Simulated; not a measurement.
# Ni4As4Se4, PBE: a self-consistent calculation at fixed positions

Program: an electronic-structure code (development build), plane waves with its own PAW datasets. The cell is strained, with displaced atoms. It was generated, and needn't be a real material.

## Input

Lengths are in Å, energies in eV and positions fractional. Keys for the starting density, mixing and convergence are left out.

```yaml
crystal:
  lattice:
    - [5.870458, 0.017739, 0.010727]
    - [0.017739, 5.80042, -0.011361]
    - [0.010727, -0.011361, 5.696063]
  atoms:
    - { symbol: Ni, position: [0.982792, 0.040309, 0.99844] }
    - { symbol: Ni, position: [0.464925, 0.975787, 0.507296] }
    - { symbol: Ni, position: [0.498052, 0.494313, 0.010449] }
    - { symbol: Ni, position: [0.991011, 0.475686, 0.513717] }
    - { symbol: As, position: [0.618729, 0.612975, 0.620984] }
    - { symbol: As, position: [0.891827, 0.344862, 0.086307] }
    - { symbol: As, position: [0.114501, 0.866305, 0.381972] }
    - { symbol: As, position: [0.40065, 0.146938, 0.892327] }
    - { symbol: Se, position: [0.363518, 0.374936, 0.390783] }
    - { symbol: Se, position: [0.103997, 0.614764, 0.888213] }
    - { symbol: Se, position: [0.866538, 0.137641, 0.616344] }
    - { symbol: Se, position: [0.636211, 0.859897, 0.128062] }
kpoints:
  mp_grid: { grid: [3, 3, 3], shift: [0.0, 0.5, 0.0] }
magnetization:
  spin_polarized: false
scf:
  occupations: { method: fermi_dirac }
  lower_state_search: "off"
hamiltonian:
  pseudopotentials: { kind: paw }
  xc: pbe
basis:
  ecutwfc: 420
```

## Result

- Free energy: -64660.6781 eV per cell, -5388.3898 eV per atom (its zero depends on the PAW datasets)
- Energy extrapolated to zero smearing: -64660.5793 eV per cell
- Valence electrons: 196
- k-points at the start of the run: 14
- Spin: not polarised

Electrons near each atom are the smooth valence density's integral over a sphere (radii in Å: Ni 1.38, As 1.40, Se 1.40). The spheres may overlap, only waves up to 11 Å⁻¹ are summed, and the values aren't ionic charges.

| Atom | Electrons |
|---|---|
| Ni 1 | 18.46 |
| Ni 2 | 17.92 |
| Ni 3 | 18.06 |
| Ni 4 | 18.11 |
| As 5 | 14.12 |
| As 6 | 14.78 |
| As 7 | 14.10 |
| As 8 | 14.13 |
| Se 9 | 15.18 |
| Se 10 | 15.21 |
| Se 11 | 15.26 |
| Se 12 | 15.14 |

Long-wave Fourier components of the smooth valence density, as its integral over the cell times exp(-iG·r), in electrons:

| h k l | d, Å | Re | Im |
|---|---|---|---|
| 1 0 0 | 5.870 | 2.24 | 1.64 |
| 0 1 0 | 5.800 | -3.60 | -8.28 |
| 0 0 1 | 5.696 | 1.46 | 2.30 |
| 1 1 0 | 4.139 | 0.58 | -4.39 |
| 1 -1 0 | 4.114 | -0.14 | 10.1 |
| 1 0 1 | 4.096 | -1.23 | 8.57 |
| 1 0 -1 | 4.080 | 4.83 | 3.47 |
| 0 1 -1 | 4.072 | -4.75 | -0.91 |
| 0 1 1 | 4.056 | 3.14 | -8.64 |
| 1 1 -1 | 3.349 | 20.8 | 7.27 |
| 1 1 1 | 3.348 | 23.3 | 5.97 |
| 1 -1 1 | 3.343 | 26.8 | -2.48 |
| 1 -1 -1 | 3.326 | 21.2 | 12.4 |
| 2 0 0 | 2.935 | 58.1 | 10.2 |

This state isn't known to be the ground state.
